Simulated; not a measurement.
# O8Lu2V2, PBE: a self-consistent calculation at fixed positions

Program: an electronic-structure code (development build), plane waves with its own PAW datasets. The cell is strained, with displaced atoms. It was generated, and needn't be a real material.

## Input

Lengths are in Å, energies in eV and positions fractional. Keys for the starting density, mixing and convergence are left out.

```yaml
crystal:
  lattice:
    - [-3.54500186, 3.58262354, 3.14900426]
    - [3.59242258, -3.5530389, 3.16920311]
    - [3.53926717, 3.5473042, -3.11550049]
  atoms:
    - { symbol: O, position: [0.54167398, 0.34515, 0.19740404] }
    - { symbol: O, position: [0.09117107, 0.40941, 0.31041967] }
    - { symbol: O, position: [0.15930515, 0.34383103, 0.80917443] }
    - { symbol: O, position: [0.07279545, 0.76609107, 0.67788466] }
    - { symbol: O, position: [0.20111962, 0.88856056, 0.30996693] }
    - { symbol: O, position: [0.65600857, 0.45945755, 0.80704123] }
    - { symbol: O, position: [0.5909297, 0.9004427, 0.69087558] }
    - { symbol: O, position: [0.64917855, 0.85805891, 0.19653208] }
    - { symbol: Lu, position: [0.9961951, 0.02315496, 0.99048851] }
    - { symbol: Lu, position: [0.75343637, 0.25009456, 0.49780212] }
    - { symbol: V, position: [0.50809429, 0.51010052, 0.01084557], spin: 2.0 }
    - { symbol: V, position: [0.2601197, 0.76517926, 0.49842986], spin: 2.0 }
kpoints:
  mp_grid: { grid: [4, 4, 4], shift: [0.0, 0.5, 0.5] }
magnetization:
  spin_polarized: true
scf:
  occupations: { method: fermi_dirac }
hamiltonian:
  pseudopotentials: { kind: paw }
  xc: pbe
basis:
  ecutwfc: 420
```

## Result

- Free energy: -39843.6624 eV per cell, -3320.3052 eV per atom (its zero depends on the PAW datasets)
- Energy extrapolated to zero smearing: -39843.6624 eV per cell
- Valence electrons: 124
- k-points at the start of the run: 32
- Spin: collinear, with every site's spin moment under 0.01 μB

Electrons near each atom are the smooth valence density's integral over a sphere (radii in Å: O 0.95, Lu 1.40, V 1.40). The spheres may overlap, only waves up to 11 Å⁻¹ are summed, and the values aren't ionic charges.

| Atom | Electrons |
|---|---|
| O 1 | 5.75 |
| O 2 | 5.75 |
| O 3 | 5.75 |
| O 4 | 5.72 |
| O 5 | 5.90 |
| O 6 | 5.72 |
| O 7 | 5.82 |
| O 8 | 5.75 |
| Lu 9 | 22.79 |
| Lu 10 | 22.86 |
| V 11 | 14.95 |
| V 12 | 15.80 |

Long-wave Fourier components of the smooth valence density, as its integral over the cell times exp(-iG·r), in electrons:

| h k l | d, Å | Re | Im |
|---|---|---|---|
| 1 -1 0 | 5.046 | -1.43 | 3.69 |
| 0 0 1 | 5.038 | -1.04 | -0.08 |
| 0 1 0 | 4.764 | 7.74 | -9.81 |
| 1 0 0 | 4.750 | 8.21 | 9.59 |
| 0 1 -1 | 4.706 | 6.83 | 3.29 |
| 1 0 -1 | 4.694 | 7.45 | -8.80 |
| 1 -1 -1 | 3.566 | 60.3 | 1.69 |
| 1 -1 1 | 3.565 | 60.2 | 5.50 |
| 1 1 -1 | 3.159 | -0.42 | -0.85 |
| 0 1 1 | 2.866 | 2.62 | 1.20 |
| 1 0 1 | 2.862 | 2.56 | -0.85 |
| 1 -2 0 | 2.859 | 0.95 | 3.65 |
| 2 -1 0 | 2.850 | 2.83 | -0.96 |
| 1 -2 1 | 2.846 | 3.28 | 9.05 |

This state isn't known to be the ground state.
